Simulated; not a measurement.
# Au4La2Pt2Si, r2SCAN: a self-consistent calculation at fixed positions

Program: an electronic-structure code (development build), plane waves with its own PAW datasets. The cell is a crystal's, with a point defect. It was generated, and needn't be a real material.

## Input

Lengths are in Å, energies in eV and positions fractional. Keys for the starting density, mixing and convergence are left out.

```yaml
crystal:
  lattice:
    - [4.275087, 0.005286, -0.001937]
    - [0.005286, 4.266767, -0.01203]
    - [-0.004164, -0.025855, 9.196199]
  atoms:
    - { symbol: Au, position: [0.241285, 0.245395, 0.825191] }
    - { symbol: Au, position: [0.762384, 0.73782, 0.184228] }
    - { symbol: La, position: [0.740916, 0.761418, 0.758847] }
    - { symbol: La, position: [0.257855, 0.235722, 0.23141] }
    - { symbol: Au, position: [0.734704, 0.240241, 0.505912] }
    - { symbol: Au, position: [0.26019, 0.774062, 0.495791] }
    - { symbol: Pt, position: [0.753663, 0.249737, 0.996585] }
    - { symbol: Pt, position: [0.261972, 0.769113, 0.999702] }
    - { symbol: Si, position: [0.249831, 0.365755, 0.578404] }
kpoints:
  mp_grid: { grid: [4, 4, 2], shift: [0.0, 0.5, 0.0] }
magnetization:
  spin_polarized: false
scf:
  occupations: { method: fermi_dirac, width: 0.1438 }
  lower_state_search: "off"
hamiltonian:
  pseudopotentials: { kind: paw }
  xc: r2scan
basis:
  ecutwfc: 500
```

## Result

- Free energy: -90898.9458 eV per cell, -10099.8829 eV per atom (its zero depends on the PAW datasets)
- Energy extrapolated to zero smearing: -90898.8556 eV per cell
- Valence electrons: 138
- k-points at the start of the run: 16
- Spin: not polarised

Electrons near each atom are the smooth valence density's integral over a sphere (radii in Å: Au 1.40, La 1.40, Pt 1.40, Si 1.40). The spheres may overlap, only waves up to 11 Å⁻¹ are summed, and the values aren't ionic charges.

| Atom | Electrons |
|---|---|
| Au 1 | 18.30 |
| Au 2 | 18.06 |
| La 3 | 8.32 |
| La 4 | 8.33 |
| Au 5 | 18.22 |
| Au 6 | 18.40 |
| Pt 7 | 17.18 |
| Pt 8 | 17.18 |
| Si 9 | 5.49 |

Long-wave Fourier components of the smooth valence density, as its integral over the cell times exp(-iG·r), in electrons:

| h k l | d, Å | Re | Im |
|---|---|---|---|
| 0 0 1 | 9.196 | 12.1 | 1.83 |
| 0 0 2 | 4.598 | 27.9 | -1.33 |
| 1 0 0 | 4.275 | -1.81 | -2.12 |
| 0 1 0 | 4.267 | 3.66 | -1.79 |
| 0 1 -1 | 3.879 | -16.2 | -0.48 |
| 1 0 -1 | 3.878 | -11.5 | 1.02 |
| 1 0 1 | 3.875 | 16.0 | 0.23 |
| 0 1 1 | 3.862 | 15.5 | 0.78 |
| 0 1 -2 | 3.136 | -12.1 | -3.50 |
| 1 0 -2 | 3.132 | -20.3 | -1.80 |
| 1 0 2 | 3.130 | 14.1 | -1.95 |
| 0 1 2 | 3.119 | 18.5 | -0.22 |
| 0 0 3 | 3.065 | -26.9 | 4.22 |
| 1 1 0 | 3.024 | 12.4 | -3.27 |

This state isn't known to be the ground state.
